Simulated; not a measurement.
# Yb2, r2SCAN: a self-consistent calculation at fixed positions

Program: an electronic-structure code (development build), plane waves with its own PAW datasets. The cell is a known structure type with other elements put in, then strained and with its atoms displaced. It was generated, and needn't be a real material.

## Input

Lengths are in Å, energies in eV and positions fractional. Keys for the starting density, mixing and convergence are left out.

```yaml
crystal:
  lattice:
    - [3.444471, -0.018481, -0.020746]
    - [-1.738241, 3.012095, 0.013135]
    - [-0.033134, 0.005094, 5.460623]
  atoms:
    - { symbol: Yb, position: [0.312574, 0.654338, 0.254629] }
    - { symbol: Yb, position: [0.636887, 0.298471, 0.760993] }
kpoints:
  mp_grid: { grid: [6, 6, 4], shift: [0.0, 0.0, 0.5] }
magnetization:
  spin_polarized: false
scf:
  occupations: { method: fermi_dirac }
  lower_state_search: standard
hamiltonian:
  pseudopotentials: { kind: paw }
  xc: r2scan
basis:
  ecutwfc: 500
```

## Result

- Free energy: -27611.4869 eV per cell, -13805.7434 eV per atom (its zero depends on the PAW datasets)
- Energy extrapolated to zero smearing: -27611.4021 eV per cell
- Valence electrons: 48
- k-points at the start of the run: 72
- Spin: not polarised

Electrons near each atom are the smooth valence density's integral over a sphere (radii in Å: Yb 1.40). The spheres may overlap, only waves up to 11 Å⁻¹ are summed, and the values aren't ionic charges.

| Atom | Electrons |
|---|---|
| Yb 1 | 22.11 |
| Yb 2 | 22.11 |

Long-wave Fourier components of the smooth valence density, as its integral over the cell times exp(-iG·r), in electrons:

| h k l | d, Å | Re | Im |
|---|---|---|---|
| 0 0 1 | 5.460 | 0.84 | -0.04 |
| 0 1 0 | 3.003 | -14.1 | -2.11 |
| 1 -1 0 | 3.002 | -17.5 | -0.18 |
| 1 0 0 | 2.974 | -16.8 | -2.69 |
| 0 0 2 | 2.730 | -30.7 | 3.03 |
| 1 -1 -1 | 2.643 | -25.8 | -1.54 |
| 0 1 1 | 2.633 | 26.8 | 2.67 |
| 0 1 -1 | 2.629 | -26.9 | -5.37 |
| 1 0 -1 | 2.622 | 24.8 | 5.23 |
| 1 -1 1 | 2.618 | 25.1 | -0.97 |
| 1 0 1 | 2.601 | -25.7 | -2.83 |
| 1 -1 -2 | 2.031 | 12.2 | 1.33 |
| 0 1 2 | 2.022 | 11.5 | 0.57 |
| 1 0 -2 | 2.021 | 13.1 | 3.44 |

This state isn't known to be the ground state.
